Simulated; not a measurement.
# Ga3Nb, r2SCAN +U: a self-consistent calculation at fixed positions

Program: an electronic-structure code (development build), plane waves with its own PAW datasets. The cell matches entry 1522506 of the Crystallography Open Database, at 1.049 times its volume per atom.

## Input

Lengths are in Å, energies in eV and positions fractional. Keys for the starting density, mixing and convergence are left out.

```yaml
crystal:
  lattice:
    - [0.0, 3.851205, 0.0]
    - [3.851205, 0.0, 0.0]
    - [1.925603, 1.925603, -4.440572]
  atoms:
    - { symbol: Ga, position: [0.5, 0.5, 0.0] }
    - { symbol: Nb, position: [0.0, 0.0, 0.0] }
    - { symbol: Ga, position: [0.75, 0.25, 0.5] }
    - { symbol: Ga, position: [0.25, 0.75, 0.5] }
kpoints:
  mp_grid: { grid: [5, 5, 4], shift: [0.0, 0.0, 0.0] }
magnetization:
  spin_polarized: false
scf:
  occupations: { method: fermi_dirac, width: 0.0262 }
  lower_state_search: "off"
hamiltonian:
  pseudopotentials: { kind: paw }
  xc: r2scan
  hubbard:
    projectors: all-electron-ortho-atomic
    sites: [{ species: Nb, l: d, u_eff: 1.02 }]
basis:
  ecutwfc: 500
```

## Result

- Free energy: -15934.5276 eV per cell, -3983.6319 eV per atom (its zero depends on the PAW datasets)
- Energy extrapolated to zero smearing: -15934.5271 eV per cell
- Valence electrons: 52
- k-points at the start of the run: 33
- Spin: not polarised

Electrons near each atom are the smooth valence density's integral over a sphere (radii in Å: Ga 1.40, Nb 1.40). The spheres may overlap, only waves up to 11 Å⁻¹ are summed, and the values aren't ionic charges.

| Atom | Electrons |
|---|---|
| Ga 1 | 12.19 |
| Nb 2 | 11.32 |
| Ga 3 | 12.13 |
| Ga 4 | 12.13 |

Eigenvalues of the Hubbard occupation matrices (for one spin):

- Nb 2 4d: 0.30 0.42 0.52 0.52 0.53

Long-wave Fourier components of the smooth valence density, as its integral over the cell times exp(-iG·r), in electrons:

| h k l | d, Å | Re | Im |
|---|---|---|---|
| 0 0 1 | 4.441 | -1.38 | 0.00 |
| 0 1 0 | 3.533 | -1.85 | 0.00 |
| 0 1 1 | 3.533 | -1.85 | 0.00 |
| 1 0 0 | 3.533 | -1.85 | 0.00 |
| 1 0 1 | 3.533 | -1.85 | 0.00 |
| 1 1 1 | 2.723 | -2.59 | 0.00 |
| 1 -1 0 | 2.723 | -2.59 | 0.00 |
| 0 1 -1 | 2.347 | -3.06 | 0.00 |
| 1 0 2 | 2.347 | -3.06 | 0.00 |
| 1 0 -1 | 2.347 | -3.06 | 0.00 |
| 0 1 2 | 2.347 | -3.06 | 0.00 |
| 1 1 0 | 2.321 | 28.0 | 0.00 |
| 1 -1 1 | 2.321 | 28.0 | 0.00 |
| 1 1 2 | 2.321 | 28.0 | 0.00 |

This state isn't known to be the ground state.
